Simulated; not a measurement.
# SnHgK2Se4, PBE: a self-consistent calculation at fixed positions

Program: an electronic-structure code (development build), plane waves with its own PAW datasets. The cell is strained, with displaced atoms. It was generated, and needn't be a real material.

## Input

Lengths are in Å, energies in eV and positions fractional. Keys for the starting density, mixing and convergence are left out.

```yaml
crystal:
  lattice:
    - [-3.92632, 4.019056, 3.614597]
    - [4.094244, -3.787756, 3.541022]
    - [4.144077, 4.005513, -3.346074]
  atoms:
    - { symbol: Sn, position: [0.459599, 0.441515, 0.971682] }
    - { symbol: Hg, position: [0.995226, 0.989442, 0.008443] }
    - { symbol: K, position: [0.497553, 0.005341, 0.459447] }
    - { symbol: K, position: [0.97922, 0.492274, 0.515276] }
    - { symbol: Se, position: [0.54694, 0.555852, 0.669637] }
    - { symbol: Se, position: [0.418764, 0.06828, 0.008948] }
    - { symbol: Se, position: [0.932095, 0.873378, 0.37462] }
    - { symbol: Se, position: [0.08572, 0.447579, 0.990574] }
kpoints:
  mp_grid: { grid: [3, 3, 3], shift: [0.0, 0.0, 0.5] }
magnetization:
  spin_polarized: false
scf:
  occupations: { method: fermi_dirac }
  lower_state_search: "off"
hamiltonian:
  pseudopotentials: { kind: paw }
  xc: pbe
basis:
  ecutwfc: 420
```

## Result

- Free energy: -44794.3206 eV per cell, -5599.2901 eV per atom (its zero depends on the PAW datasets)
- Energy extrapolated to zero smearing: -44794.3202 eV per cell
- Valence electrons: 116
- k-points at the start of the run: 14
- Spin: not polarised

Electrons near each atom are the smooth valence density's integral over a sphere (radii in Å: Sn 1.40, Hg 1.40, K 1.40, Se 1.40). The spheres may overlap, only waves up to 11 Å⁻¹ are summed, and the values aren't ionic charges.

| Atom | Electrons |
|---|---|
| Sn 1 | 12.30 |
| Hg 2 | 18.48 |
| K 3 | 7.85 |
| K 4 | 7.86 |
| Se 5 | 15.03 |
| Se 6 | 15.07 |
| Se 7 | 14.87 |
| Se 8 | 14.96 |

Long-wave Fourier components of the smooth valence density, as its integral over the cell times exp(-iG·r), in electrons:

| h k l | d, Å | Re | Im |
|---|---|---|---|
| 0 0 1 | 5.888 | 25.9 | 2.37 |
| 1 -1 0 | 5.594 | 24.0 | -7.81 |
| 0 1 0 | 5.513 | 2.50 | 0.97 |
| 1 0 0 | 5.505 | 5.21 | -5.72 |
| 1 0 -1 | 5.276 | 2.26 | -3.40 |
| 0 1 -1 | 5.166 | 2.00 | 3.17 |
| 1 -1 -1 | 4.112 | 11.9 | -3.05 |
| 1 -1 1 | 4.002 | 1.77 | 6.02 |
| 1 1 -1 | 3.569 | -12.3 | -2.44 |
| 0 1 1 | 3.410 | 7.72 | -39.3 |
| 1 0 1 | 3.376 | 3.57 | -35.7 |
| 1 0 -2 | 3.219 | 12.4 | -28.1 |
| 1 -2 0 | 3.216 | 1.45 | -34.3 |
| 2 -1 0 | 3.211 | 4.63 | 23.9 |

This state isn't known to be the ground state.
